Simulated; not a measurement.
# Cr2O2Br2, r2SCAN +U: a self-consistent calculation at fixed positions

Program: an electronic-structure code (development build), plane waves with its own PAW datasets. The cell is strained, with displaced atoms. It was generated, and needn't be a real material.

## Input

Lengths are in Å, energies in eV and positions fractional. Keys for the starting density, mixing and convergence are left out.

```yaml
crystal:
  lattice:
    - [3.737282, 0.013479, 0.027999]
    - [0.011277, 3.120218, -0.017775]
    - [0.060593, -0.045977, 8.072519]
  atoms:
    - { symbol: Cr, position: [0.215152, 0.219855, 0.116585] }
    - { symbol: Cr, position: [0.639817, 0.733552, 0.879754] }
    - { symbol: O, position: [0.222087, 0.771576, 0.947152] }
    - { symbol: O, position: [0.722965, 0.191644, 0.045606] }
    - { symbol: Br, position: [0.230052, 0.713127, 0.315869] }
    - { symbol: Br, position: [0.730884, 0.279483, 0.691676] }
kpoints:
  mp_grid: { grid: [5, 6, 3], shift: [0.5, 0.0, 0.0] }
magnetization:
  spin_polarized: true
scf:
  occupations: { method: gaussian, width: 0.019 }
hamiltonian:
  pseudopotentials: { kind: paw }
  xc: r2scan
  hubbard:
    projectors: all-electron-ortho-atomic
    sites: [{ species: Cr, l: d, u_eff: 6.86 }]
basis:
  ecutwfc: 500
```

## Result

- Free energy: -13482.6319 eV per cell, -2247.1053 eV per atom (its zero depends on the PAW datasets)
- Energy extrapolated to zero smearing: -13482.6319 eV per cell
- Valence electrons: 54
- k-points at the start of the run: 46
- Spin: collinear
- Total spin moment of the cell: about 6.0 μB

Electrons near each atom are the smooth valence density's integral over a sphere (radii in Å: Cr 1.40, O 0.95, Br 1.40). The spheres may overlap, only waves up to 11 Å⁻¹ are summed, and the values aren't ionic charges. The spin moments are the program's own, from other spheres that don't overlap.

| Atom | Electrons | Spin moment, μB |
|---|---|---|
| Cr 1 | 14.10 | 2.54 |
| Cr 2 | 14.82 | 2.13 |
| O 3 | 5.97 | -0.05 |
| O 4 | 5.85 | -0.07 |
| Br 5 | 6.44 | -0.04 |
| Br 6 | 6.54 | -0.03 |

Long-wave Fourier components of the smooth valence density, as its integral over the cell times exp(-iG·r), in electrons:

| h k l | d, Å | Re | Im |
|---|---|---|---|
| 0 0 1 | 8.071 | 25.4 | 0.58 |
| 0 0 2 | 4.036 | 4.02 | 0.74 |
| 1 0 0 | 3.737 | -4.39 | -2.09 |
| 1 0 1 | 3.411 | -18.4 | -7.53 |
| 1 0 -1 | 3.372 | 12.2 | 4.67 |
| 0 1 0 | 3.120 | 1.79 | 0.38 |
| 0 1 -1 | 2.921 | 12.9 | 2.00 |
| 0 1 1 | 2.899 | -6.64 | -1.90 |
| 1 0 2 | 2.763 | -7.19 | -6.61 |
| 1 0 -2 | 2.722 | 6.92 | 5.71 |
| 0 0 3 | 2.691 | -1.41 | -0.29 |
| 0 1 -2 | 2.482 | 25.3 | 2.65 |
| 0 1 2 | 2.455 | -20.4 | -3.07 |
| 1 1 0 | 2.404 | -2.33 | -6.22 |

This state isn't known to be the ground state.
